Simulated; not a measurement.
# Cs2Cr2Cl6, r2SCAN: a self-consistent calculation at fixed positions

Program: an electronic-structure code (development build), plane waves with its own PAW datasets. The cell is a slab in vacuum. It was generated, and needn't be a real material.

## Input

Lengths are in Å, energies in eV and positions fractional. Keys for the starting density, mixing and convergence are left out.

```yaml
crystal:
  lattice:
    - [9.367364, 0.0, 0.0]
    - [2.701408, 6.618119, 0.0]
    - [0.0, 0.0, 11.723182]
  atoms:
    - { symbol: Cs, position: [0.639871, 0.183357, 0.238668] }
    - { symbol: Cs, position: [0.083929, 0.446856, 0.280076] }
    - { symbol: Cr, position: [0.116346, 0.934576, 0.089377] }
    - { symbol: Cr, position: [0.384415, 0.799317, 0.277589] }
    - { symbol: Cl, position: [0.352636, 0.563869, 0.133016] }
    - { symbol: Cl, position: [0.666897, 0.637305, 0.262125] }
    - { symbol: Cl, position: [0.339166, 0.035338, 0.129674] }
    - { symbol: Cl, position: [0.946321, 0.233874, 0.075338] }
    - { symbol: Cl, position: [0.094669, 0.909272, 0.301069] }
    - { symbol: Cl, position: [0.937654, 0.785279, 0.063936] }
kpoints:
  mp_grid: { grid: [2, 3, 1], shift: [0.5, 0.0, 0.0] }
magnetization:
  spin_polarized: false
scf:
  occupations: { method: fermi_dirac }
  lower_state_search: "off"
hamiltonian:
  pseudopotentials: { kind: paw }
  xc: r2scan
basis:
  ecutwfc: 500
```

## Result

- Free energy: -24647.5430 eV per cell, -2464.7543 eV per atom (its zero depends on the PAW datasets)
- Energy extrapolated to zero smearing: -24647.3659 eV per cell
- Valence electrons: 88
- k-points at the start of the run: 3
- Spin: not polarised

Electrons near each atom are the smooth valence density's integral over a sphere (radii in Å: Cs 1.40, Cr 1.40, Cl 1.28). The spheres may overlap, only waves up to 11 Å⁻¹ are summed, and the values aren't ionic charges.

| Atom | Electrons |
|---|---|
| Cs 1 | 6.68 |
| Cs 2 | 6.69 |
| Cr 3 | 13.23 |
| Cr 4 | 12.98 |
| Cl 5 | 6.22 |
| Cl 6 | 6.21 |
| Cl 7 | 6.26 |
| Cl 8 | 6.31 |
| Cl 9 | 6.23 |
| Cl 10 | 6.23 |

Long-wave Fourier components of the smooth valence density, as its integral over the cell times exp(-iG·r), in electrons:

| h k l | d, Å | Re | Im |
|---|---|---|---|
| 0 0 1 | 11.723 | 27.2 | -65.4 |
| 1 0 0 | 8.673 | 8.74 | -19.3 |
| 1 0 1 | 6.972 | -1.96 | -5.65 |
| 1 0 -1 | 6.972 | 27.0 | -8.09 |
| 0 1 0 | 6.618 | 15.0 | 17.6 |
| 1 1 0 | 6.600 | 19.9 | -14.8 |
| 0 0 2 | 5.862 | -22.8 | -22.0 |
| 0 1 1 | 5.763 | 24.9 | -6.64 |
| 0 1 -1 | 5.763 | -3.38 | 9.50 |
| 1 1 1 | 5.751 | -2.57 | -13.7 |
| 1 1 -1 | 5.751 | 23.3 | 12.0 |
| 1 0 2 | 4.856 | 9.38 | -4.40 |
| 1 0 -2 | 4.856 | 24.8 | 11.1 |
| 1 -1 0 | 4.504 | -4.85 | -6.63 |

This state isn't known to be the ground state.
